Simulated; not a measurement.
# Te4Si4Nb4, r2SCAN: a self-consistent calculation at fixed positions

Program: an electronic-structure code (development build), plane waves with its own PAW datasets. The cell is a known structure type with other elements put in, at an estimated volume. It was generated, and needn't be a real material.

## Input

Lengths are in Å, energies in eV and positions fractional. Keys for the starting density, mixing and convergence are left out.

```yaml
crystal:
  lattice:
    - [7.256906, 0.0, 0.0]
    - [0.0, 4.260132, 0.0]
    - [0.0, 0.0, 8.289217]
  atoms:
    - { symbol: Te, position: [0.1456, 0.25, 0.5617] }
    - { symbol: Te, position: [0.3544, 0.75, 0.0617] }
    - { symbol: Te, position: [0.6456, 0.25, 0.9383] }
    - { symbol: Te, position: [0.8544, 0.75, 0.4383] }
    - { symbol: Si, position: [0.7693, 0.25, 0.6284] }
    - { symbol: Si, position: [0.7307, 0.75, 0.1284] }
    - { symbol: Si, position: [0.2693, 0.25, 0.8716] }
    - { symbol: Si, position: [0.2307, 0.75, 0.3716] }
    - { symbol: Nb, position: [0.0257, 0.25, 0.1735] }
    - { symbol: Nb, position: [0.4743, 0.75, 0.6735] }
    - { symbol: Nb, position: [0.5257, 0.25, 0.3265] }
    - { symbol: Nb, position: [0.9743, 0.75, 0.8265] }
kpoints:
  mp_grid: { grid: [3, 4, 2], shift: [0.5, 0.5, 0.5] }
magnetization:
  spin_polarized: false
scf:
  occupations: { method: fermi_dirac }
  lower_state_search: "off"
hamiltonian:
  pseudopotentials: { kind: paw }
  xc: r2scan
basis:
  ecutwfc: 500
```

## Result

- Free energy: -48779.1331 eV per cell, -4064.9278 eV per atom (its zero depends on the PAW datasets)
- Energy extrapolated to zero smearing: -48778.9462 eV per cell
- Valence electrons: 132
- k-points at the start of the run: 4
- Spin: not polarised

Electrons near each atom are the smooth valence density's integral over a sphere (radii in Å: Te 1.40, Si 1.40, Nb 1.40). The spheres may overlap, only waves up to 11 Å⁻¹ are summed, and the values aren't ionic charges.

| Atom | Electrons |
|---|---|
| Te 1 | 14.16 |
| Te 2 | 14.16 |
| Te 3 | 14.16 |
| Te 4 | 14.16 |
| Si 5 | 3.31 |
| Si 6 | 3.31 |
| Si 7 | 3.31 |
| Si 8 | 3.31 |
| Nb 9 | 10.95 |
| Nb 10 | 10.95 |
| Nb 11 | 10.95 |
| Nb 12 | 10.95 |

Long-wave Fourier components of the smooth valence density, as its integral over the cell times exp(-iG·r), in electrons:

| h k l | d, Å | Re | Im |
|---|---|---|---|
| 1 0 1 | 5.460 | -11.8 | 0.00 |
| 1 0 -1 | 5.460 | -11.8 | 0.00 |
| 0 0 2 | 4.145 | 12.7 | 0.00 |
| 0 1 1 | 3.789 | -7.64 | 0.00 |
| 0 1 -1 | 3.789 | 7.64 | 0.00 |
| 2 0 0 | 3.628 | 13.1 | 0.00 |
| 1 0 2 | 3.599 | -21.5 | 0.00 |
| 1 0 -2 | 3.599 | 21.5 | 0.00 |
| 1 1 1 | 3.359 | 23.9 | 0.00 |
| 1 1 -1 | 3.359 | 23.9 | 0.00 |
| 1 -1 1 | 3.359 | -23.9 | 0.00 |
| 1 -1 -1 | 3.359 | -23.9 | 0.00 |
| 2 0 1 | 3.324 | 5.54 | 0.00 |
| 2 0 -1 | 3.324 | -5.54 | 0.00 |

This state isn't known to be the ground state.
